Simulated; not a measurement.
# Cu2F4, PBE +U: a self-consistent calculation at fixed positions

Program: an electronic-structure code (development build), plane waves with its own PAW datasets. The cell is a known structure type with other elements put in, at an estimated volume. It was generated, and needn't be a real material.

## Input

Lengths are in Å, energies in eV and positions fractional. Keys for the starting density, mixing and convergence are left out.

```yaml
crystal:
  lattice:
    - [4.68076417, 0.0, 0.0]
    - [0.0, 4.68076417, 0.0]
    - [0.0, 0.0, 3.07690817]
  atoms:
    - { symbol: Cu, position: [0.0, 0.0, 0.0], spin: 1.0 }
    - { symbol: Cu, position: [0.5, 0.5, 0.5], spin: -1.0 }
    - { symbol: F, position: [0.304, 0.304, 0.0] }
    - { symbol: F, position: [0.696, 0.696, 0.0] }
    - { symbol: F, position: [0.804, 0.196, 0.5] }
    - { symbol: F, position: [0.196, 0.804, 0.5] }
kpoints:
  mp_grid: { grid: [4, 4, 6], shift: [0.0, 0.0, 0.5] }
magnetization:
  spin_polarized: true
scf:
  occupations: { method: fermi_dirac, width: 0.0758 }
hamiltonian:
  pseudopotentials: { kind: paw }
  xc: pbe
  hubbard:
    projectors: all-electron-ortho-atomic
    sites: [{ species: Cu, l: d, u_eff: 4.92 }]
basis:
  ecutwfc: 420
```

## Result

- Free energy: -16479.8528 eV per cell, -2746.6421 eV per atom (its zero depends on the PAW datasets)
- Energy extrapolated to zero smearing: -16479.8528 eV per cell
- Valence electrons: 66
- k-points at the start of the run: 21
- Spin: collinear
- Total spin moment of the cell: about 0.0 μB

Electrons near each atom are the smooth valence density's integral over a sphere (radii in Å: Cu 1.40, F 0.96). The spheres may overlap, only waves up to 11 Å⁻¹ are summed, and the values aren't ionic charges. The spin moments are the program's own, from other spheres that don't overlap.

| Atom | Electrons | Spin moment, μB |
|---|---|---|
| Cu 1 | 18.65 | 0.79 |
| Cu 2 | 18.65 | -0.79 |
| F 3 | 6.72 | 0.03 |
| F 4 | 6.72 | 0.03 |
| F 5 | 6.72 | -0.03 |
| F 6 | 6.72 | -0.03 |

Long-wave Fourier components of the smooth valence density, as its integral over the cell times exp(-iG·r), in electrons:

| h k l | d, Å | Re | Im |
|---|---|---|---|
| 1 1 0 | 3.310 | 32.3 | 0.00 |
| 1 -1 0 | 3.310 | 32.3 | 0.00 |
| 0 1 1 | 2.571 | 20.0 | 0.00 |
| 0 1 -1 | 2.571 | 20.0 | 0.00 |
| 1 0 1 | 2.571 | 20.0 | 0.00 |
| 1 0 -1 | 2.571 | 20.0 | 0.00 |
| 0 2 0 | 2.340 | 11.0 | 0.00 |
| 2 0 0 | 2.340 | 11.0 | 0.00 |
| 1 1 1 | 2.253 | -15.9 | 0.00 |
| 1 1 -1 | 2.253 | -15.9 | 0.00 |
| 1 -1 1 | 2.253 | 15.9 | 0.00 |
| 1 -1 -1 | 2.253 | 15.9 | 0.00 |
| 1 2 0 | 2.093 | 10.1 | 0.00 |
| 1 -2 0 | 2.093 | -10.1 | 0.00 |

This state isn't known to be the ground state.
